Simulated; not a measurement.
# Sc4Ga4W2, PBE: a self-consistent calculation at fixed positions

Program: an electronic-structure code (development build), plane waves with its own PAW datasets. The cell is a known structure type with other elements put in, then strained and with its atoms displaced. It was generated, and needn't be a real material.

## Input

Lengths are in Å, energies in eV and positions fractional. Keys for the starting density, mixing and convergence are left out.

```yaml
crystal:
  lattice:
    - [7.278648, 0.009313, 0.002639]
    - [0.009313, 7.294118, -0.018762]
    - [0.001444, -0.010266, 3.989366]
  atoms:
    - { symbol: Sc, position: [0.164374, 0.69849, 0.446985] }
    - { symbol: Sc, position: [0.378199, 0.191966, 0.614277] }
    - { symbol: Sc, position: [0.832762, 0.350669, 0.494648] }
    - { symbol: Sc, position: [0.664389, 0.850362, 0.554317] }
    - { symbol: Ga, position: [0.368417, 0.9147, 0.065506] }
    - { symbol: Ga, position: [0.096505, 0.365155, 0.983331] }
    - { symbol: Ga, position: [0.626311, 0.129436, 0.010377] }
    - { symbol: Ga, position: [0.913062, 0.649811, 0.966414] }
    - { symbol: W, position: [0.001188, 0.004022, 0.979833] }
    - { symbol: W, position: [0.542519, 0.491918, 0.03071] }
kpoints:
  mp_grid: { grid: [3, 3, 5], shift: [0.5, 0.5, 0.5] }
magnetization:
  spin_polarized: false
scf:
  occupations: { method: fermi_dirac }
  lower_state_search: "off"
hamiltonian:
  pseudopotentials: { kind: paw }
  xc: pbe
basis:
  ecutwfc: 420
```

## Result

- Free energy: -44443.8401 eV per cell, -4444.3840 eV per atom (its zero depends on the PAW datasets)
- Energy extrapolated to zero smearing: -44443.6361 eV per cell
- Valence electrons: 124
- k-points at the start of the run: 23
- Spin: not polarised

Electrons near each atom are the smooth valence density's integral over a sphere (radii in Å: Sc 1.40, Ga 1.40, W 1.40). The spheres may overlap, only waves up to 11 Å⁻¹ are summed, and the values aren't ionic charges.

| Atom | Electrons |
|---|---|
| Sc 1 | 9.47 |
| Sc 2 | 9.58 |
| Sc 3 | 9.48 |
| Sc 4 | 9.41 |
| Ga 5 | 12.23 |
| Ga 6 | 12.15 |
| Ga 7 | 12.40 |
| Ga 8 | 12.29 |
| W 9 | 12.03 |
| W 10 | 11.99 |

Long-wave Fourier components of the smooth valence density, as its integral over the cell times exp(-iG·r), in electrons:

| h k l | d, Å | Re | Im |
|---|---|---|---|
| 0 1 0 | 7.294 | 3.98 | -2.72 |
| 1 0 0 | 7.279 | 1.84 | 4.04 |
| 1 1 0 | 5.159 | -8.82 | 2.38 |
| 1 -1 0 | 5.146 | -13.3 | -9.74 |
| 0 0 1 | 3.989 | 31.1 | 2.77 |
| 0 2 0 | 3.647 | 1.82 | 4.41 |
| 2 0 0 | 3.639 | 13.3 | -4.43 |
| 0 1 -1 | 3.508 | -2.17 | -4.72 |
| 1 0 1 | 3.499 | 0.89 | 1.88 |
| 1 0 -1 | 3.497 | 7.07 | -2.91 |
| 0 1 1 | 3.493 | 8.09 | -2.83 |
| 1 2 0 | 3.264 | 0.10 | 2.98 |
| 2 1 0 | 3.260 | -7.34 | 0.93 |
| 1 -2 0 | 3.257 | -10.1 | 1.15 |

This state isn't known to be the ground state.
